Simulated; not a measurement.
# Ti4F4NbH2, a composed functional: a self-consistent calculation at fixed positions

Program: an electronic-structure code (development build), plane waves with its own PAW datasets. The cell is a stack of two films. It was generated, and needn't be a real material.

## Input

Lengths are in Å, energies in eV and positions fractional. Keys for the starting density, mixing and convergence are left out.

```yaml
crystal:
  lattice:
    - [3.256594, -0.004787, 0.01229]
    - [1.632442, -2.841502, 0.056703]
    - [0.051944, -0.246736, 13.653906]
  atoms:
    - { symbol: Ti, position: [0.773153, 0.97436, 0.143439] }
    - { symbol: Ti, position: [0.087205, 0.307467, 0.332731] }
    - { symbol: Ti, position: [0.440874, 0.623415, 0.521561] }
    - { symbol: Ti, position: [0.735012, 0.975287, 0.719308] }
    - { symbol: F, position: [0.087484, 0.319269, 0.048994] }
    - { symbol: F, position: [0.41068, 0.649663, 0.236422] }
    - { symbol: F, position: [0.757905, 0.993786, 0.432123] }
    - { symbol: F, position: [0.086829, 0.31872, 0.619148] }
    - { symbol: Nb, position: [0.810928, 0.458899, 0.875291] }
    - { symbol: H, position: [0.139075, 0.78275, 0.923052] }
    - { symbol: H, position: [0.475275, 0.134083, 0.821837] }
kpoints:
  mp_grid: { grid: [6, 6, 2], shift: [0.0, 0.0, 0.5] }
magnetization:
  spin_polarized: false
scf:
  occupations: { method: fermi_dirac }
  lower_state_search: "off"
hamiltonian:
  pseudopotentials: { kind: paw }
  xc: { exchange: r2scan, correlation: pbe }
basis:
  ecutwfc: 500
```

## Result

- Free energy: -17850.7859 eV per cell, -1622.7987 eV per atom (its zero depends on the PAW datasets)
- Energy extrapolated to zero smearing: -17850.6483 eV per cell
- Valence electrons: 91
- k-points at the start of the run: 36
- Spin: not polarised

Electrons near each atom are the smooth valence density's integral over a sphere (radii in Å: Ti 1.40, F 0.96, Nb 1.40, H 0.66). The spheres may overlap, only waves up to 11 Å⁻¹ are summed, and the values aren't ionic charges.

| Atom | Electrons |
|---|---|
| Ti 1 | 10.74 |
| Ti 2 | 10.79 |
| Ti 3 | 10.86 |
| Ti 4 | 11.08 |
| F 5 | 6.74 |
| F 6 | 6.80 |
| F 7 | 6.80 |
| F 8 | 6.78 |
| Nb 9 | 11.40 |
| H 10 | 0.73 |
| H 11 | 0.81 |

Long-wave Fourier components of the smooth valence density, as its integral over the cell times exp(-iG·r), in electrons:

| h k l | d, Å | Re | Im |
|---|---|---|---|
| 0 0 1 | 13.647 | -6.30 | -3.14 |
| 0 0 2 | 6.824 | -3.84 | -1.73 |
| 0 0 3 | 4.549 | -5.88 | -0.79 |
| 0 0 4 | 3.412 | -5.41 | -0.76 |
| 0 1 0 | 2.838 | -1.55 | -5.98 |
| 1 1 0 | 2.828 | -5.41 | -1.43 |
| 1 0 0 | 2.821 | 6.72 | 9.92 |
| 0 1 1 | 2.798 | 0.46 | -3.77 |
| 1 1 1 | 2.783 | -3.49 | -4.64 |
| 1 0 -1 | 2.769 | 13.9 | 5.39 |
| 0 1 -1 | 2.759 | -1.14 | -1.74 |
| 1 0 1 | 2.757 | -1.14 | 4.80 |
| 1 1 -1 | 2.756 | -4.96 | 1.53 |
| 0 0 5 | 2.729 | -10.5 | -0.61 |

This state isn't known to be the ground state.
